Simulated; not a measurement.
# MnO2H, a composed functional: a self-consistent calculation at fixed positions

Program: an electronic-structure code (development build), plane waves with its own PAW datasets. The cell is a known structure type with other elements put in, at an estimated volume. It was generated, and needn't be a real material.

## Input

Lengths are in Å, energies in eV and positions fractional. Keys for the starting density, mixing and convergence are left out.

```yaml
crystal:
  lattice:
    - [2.903378, 0.0, 0.0]
    - [-1.451689, 2.51440055, 0.0]
    - [-1.451689, 0.83813053, 4.46385885]
  atoms:
    - { symbol: Mn, position: [0.0, 0.0, 0.0], spin: 4.5 }
    - { symbol: O, position: [0.4051, 0.5949, 0.2153] }
    - { symbol: O, position: [0.5949, 0.4051, 0.7847] }
    - { symbol: H, position: [0.5, 0.5, 0.5] }
kpoints:
  mp_grid: { grid: [7, 7, 4], shift: [0, 0, 0] }
magnetization:
  spin_polarized: true
scf:
  occupations: { method: fermi_dirac }
hamiltonian:
  pseudopotentials: { kind: paw }
  xc: { preset: r2scan0, exx: 0.2 }
basis:
  ecutwfc: 500
```

## Result

- Free energy: -5056.0132 eV per cell, -1264.0033 eV per atom (its zero depends on the PAW datasets)
- Energy extrapolated to zero smearing: -5056.0132 eV per cell
- Valence electrons: 28
- k-points at the start of the run: 60
- Spin: collinear
- Total spin moment of the cell: about 4.0 μB

Electrons near each atom are the smooth valence density's integral over a sphere (radii in Å: Mn 1.40, O 0.95, H 0.66). The spheres may overlap, only waves up to 11 Å⁻¹ are summed, and the values aren't ionic charges. The spin moments are the program's own, from other spheres that don't overlap.

| Atom | Electrons | Spin moment, μB |
|---|---|---|
| Mn 1 | 15.56 | 3.35 |
| O 2 | 5.91 | 0.06 |
| O 3 | 5.91 | 0.06 |
| H 4 | 0.69 | 0.01 |

Long-wave Fourier components of the smooth valence density, as the integral over the cell of the density times exp(-iG·r), in electrons:

| h k l | d, Å | Re | Im |
|---|---|---|---|
| 0 0 1 | 4.464 | 13.8 | 0.00 |
| 0 1 0 | 2.471 | 2.13 | 0.00 |
| 1 -1 -1 | 2.471 | 2.13 | 0.00 |
| 1 0 0 | 2.471 | 2.13 | 0.00 |
| 0 1 1 | 2.354 | 11.8 | 0.00 |
| 1 -1 0 | 2.354 | 11.7 | 0.00 |
| 1 0 -1 | 2.354 | 11.8 | 0.00 |
| 0 0 2 | 2.232 | 2.26 | 0.00 |
| 0 1 -1 | 2.010 | 3.33 | 0.00 |
| 1 0 1 | 2.010 | 3.33 | 0.00 |
| 1 -1 -2 | 2.010 | 3.38 | 0.00 |
| 0 1 2 | 1.833 | 12.0 | 0.00 |
| 1 0 -2 | 1.833 | 12.0 | 0.00 |
| 1 -1 1 | 1.833 | 11.8 | 0.00 |

This state isn't known to be the ground state.
